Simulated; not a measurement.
# Ca2S2O8, a composed functional: a self-consistent calculation at fixed positions

Program: an electronic-structure code (development build), plane waves with its own PAW datasets. The cell is strained, with displaced atoms. It was generated, and needn't be a real material.

## Input

Lengths are in Å, energies in eV and positions fractional. Keys for the starting density, mixing and convergence are left out.

```yaml
crystal:
  lattice:
    - [-3.568373, 0.007746, 3.215022]
    - [-0.009368, -7.045828, -0.02761]
    - [3.544932, 0.017126, 3.188967]
  atoms:
    - { symbol: Ca, position: [0.353467, 0.761112, 0.356961] }
    - { symbol: Ca, position: [0.632979, 0.260449, 0.647814] }
    - { symbol: S, position: [0.178147, 0.250615, 0.164874] }
    - { symbol: S, position: [0.84502, 0.74993, 0.871727] }
    - { symbol: O, position: [0.835638, 0.273443, 0.133481] }
    - { symbol: O, position: [0.193247, 0.246665, 0.86642] }
    - { symbol: O, position: [0.818314, 0.770515, 0.139089] }
    - { symbol: O, position: [0.151378, 0.754772, 0.754147] }
    - { symbol: O, position: [0.311906, 0.442837, 0.334427] }
    - { symbol: O, position: [0.322367, 0.050684, 0.274363] }
    - { symbol: O, position: [0.700206, 0.57504, 0.722999] }
    - { symbol: O, position: [0.667762, 0.937763, 0.688489] }
kpoints:
  mp_grid: { grid: [4, 3, 4], shift: [0.0, 0.0, 0.5] }
magnetization:
  spin_polarized: false
scf:
  occupations: { method: fermi_dirac, width: 0.0163 }
  lower_state_search: "off"
hamiltonian:
  pseudopotentials: { kind: paw }
  xc: { exchange: rpbe, correlation: lda }
basis:
  ecutwfc: 420
```

## Result

- Free energy: -10146.7000 eV per cell, -845.5583 eV per atom (its zero depends on the PAW datasets)
- Energy extrapolated to zero smearing: -10146.7000 eV per cell
- Valence electrons: 80
- k-points at the start of the run: 24
- Spin: not polarised

Electrons near each atom are the smooth valence density's integral over a sphere (radii in Å: Ca 1.40, S 1.32, O 0.95). The spheres may overlap, only waves up to 11 Å⁻¹ are summed, and the values aren't ionic charges.

| Atom | Electrons |
|---|---|
| Ca 1 | 8.62 |
| Ca 2 | 8.48 |
| S 3 | 8.32 |
| S 4 | 9.28 |
| O 5 | 5.75 |
| O 6 | 6.04 |
| O 7 | 6.23 |
| O 8 | 5.79 |
| O 9 | 5.76 |
| O 10 | 5.79 |
| O 11 | 5.91 |
| O 12 | 5.72 |

Long-wave Fourier components of the smooth valence density, as the integral over the cell of the density times exp(-iG·r), in electrons:

| h k l | d, Å | Re | Im |
|---|---|---|---|
| 0 1 0 | 7.046 | 0.53 | 0.99 |
| 1 0 0 | 4.777 | -4.42 | -0.55 |
| 0 0 1 | 4.742 | -0.21 | 1.43 |
| 1 -1 0 | 3.961 | 1.77 | -2.36 |
| 0 1 -1 | 3.948 | 3.61 | -1.92 |
| 1 1 0 | 3.946 | -4.34 | 0.15 |
| 0 1 1 | 3.920 | -2.34 | -4.23 |
| 1 0 -1 | 3.557 | 27.9 | 3.37 |
| 0 2 0 | 3.523 | -23.2 | 4.34 |
| 1 0 1 | 3.202 | -0.79 | 3.80 |
| 1 1 -1 | 3.178 | -2.12 | -3.61 |
| 1 -1 -1 | 3.172 | 1.89 | -0.93 |
| 1 -1 1 | 2.924 | 14.8 | -0.58 |
| 1 1 1 | 2.906 | -14.5 | -2.46 |

This state isn't known to be the ground state.
